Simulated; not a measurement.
# Bi2K4O6F2, PBE: a self-consistent calculation at fixed positions

Program: an electronic-structure code (development build), plane waves with its own PAW datasets. The cell is a known structure type with other elements put in, at an estimated volume. It was generated, and needn't be a real material.

## Input

Lengths are in Å, energies in eV and positions fractional. Keys for the starting density, mixing and convergence are left out.

```yaml
crystal:
  lattice:
    - [6.042889, 0.0, 0.0]
    - [-3.021444, 5.233303, 0.0]
    - [-3.021444, 1.744434, 11.315175]
  atoms:
    - { symbol: Bi, position: [0.75, 0.25, 0.2501] }
    - { symbol: Bi, position: [0.25, 0.75, 0.7499] }
    - { symbol: K, position: [0.43716, 0.56284, 0.31148] }
    - { symbol: K, position: [0.06284, 0.93716, 0.18852] }
    - { symbol: K, position: [0.56284, 0.43716, 0.68852] }
    - { symbol: K, position: [0.93716, 0.06284, 0.81148] }
    - { symbol: O, position: [0.05878, 0.25, 0.2501] }
    - { symbol: O, position: [0.75, 0.55868, 0.2501] }
    - { symbol: O, position: [0.44132, 0.94122, 0.2501] }
    - { symbol: O, position: [0.94122, 0.75, 0.7499] }
    - { symbol: O, position: [0.25, 0.44132, 0.7499] }
    - { symbol: O, position: [0.55868, 0.05878, 0.7499] }
    - { symbol: F, position: [0.5, 0.5, 0.5] }
    - { symbol: F, position: [0.0, 0.0, 0.0] }
kpoints:
  mp_grid: { grid: [4, 4, 2], shift: [0.5, 0.5, 0.0] }
magnetization:
  spin_polarized: false
scf:
  occupations: { method: fermi_dirac }
  lower_state_search: "off"
hamiltonian:
  pseudopotentials: { kind: paw }
  xc: pbe
basis:
  ecutwfc: 420
```

## Result

- Free energy: -35953.6385 eV per cell, -2568.1170 eV per atom (its zero depends on the PAW datasets)
- Energy extrapolated to zero smearing: -35953.6351 eV per cell
- Valence electrons: 116
- k-points at the start of the run: 16
- Spin: not polarised

Electrons near each atom are the smooth valence density's integral over a sphere (radii in Å: Bi 1.40, K 1.40, O 0.95, F 0.96). The spheres may overlap, only waves up to 11 Å⁻¹ are summed, and the values aren't ionic charges.

| Atom | Electrons |
|---|---|
| Bi 1 | 13.66 |
| Bi 2 | 13.66 |
| K 3 | 8.31 |
| K 4 | 8.31 |
| K 5 | 8.31 |
| K 6 | 8.31 |
| O 7 | 5.71 |
| O 8 | 5.71 |
| O 9 | 5.71 |
| O 10 | 5.71 |
| O 11 | 5.71 |
| O 12 | 5.71 |
| F 13 | 6.72 |
| F 14 | 6.72 |

Long-wave Fourier components of the smooth valence density, as its integral over the cell times exp(-iG·r), in electrons:

| h k l | d, Å | Re | Im |
|---|---|---|---|
| 0 0 1 | 11.315 | -0.04 | 0.00 |
| 0 0 2 | 5.658 | -65.3 | 0.00 |
| 0 1 1 | 5.001 | 7.96 | 0.00 |
| 1 0 -1 | 5.001 | 7.96 | 0.00 |
| 1 -1 0 | 5.001 | 7.96 | 0.00 |
| 0 1 -1 | 4.454 | 36.9 | 0.00 |
| 1 0 1 | 4.454 | 36.9 | 0.00 |
| 1 -1 -2 | 4.454 | 36.9 | 0.00 |
| 0 1 2 | 4.145 | 0.03 | 0.00 |
| 1 0 -2 | 4.145 | 0.03 | 0.00 |
| 0 0 3 | 3.772 | 0.09 | 0.00 |
| 0 1 -2 | 3.557 | -0.02 | 0.00 |
| 1 0 2 | 3.557 | -0.02 | 0.00 |
| 1 -1 -3 | 3.557 | -0.04 | 0.00 |

This state isn't known to be the ground state.
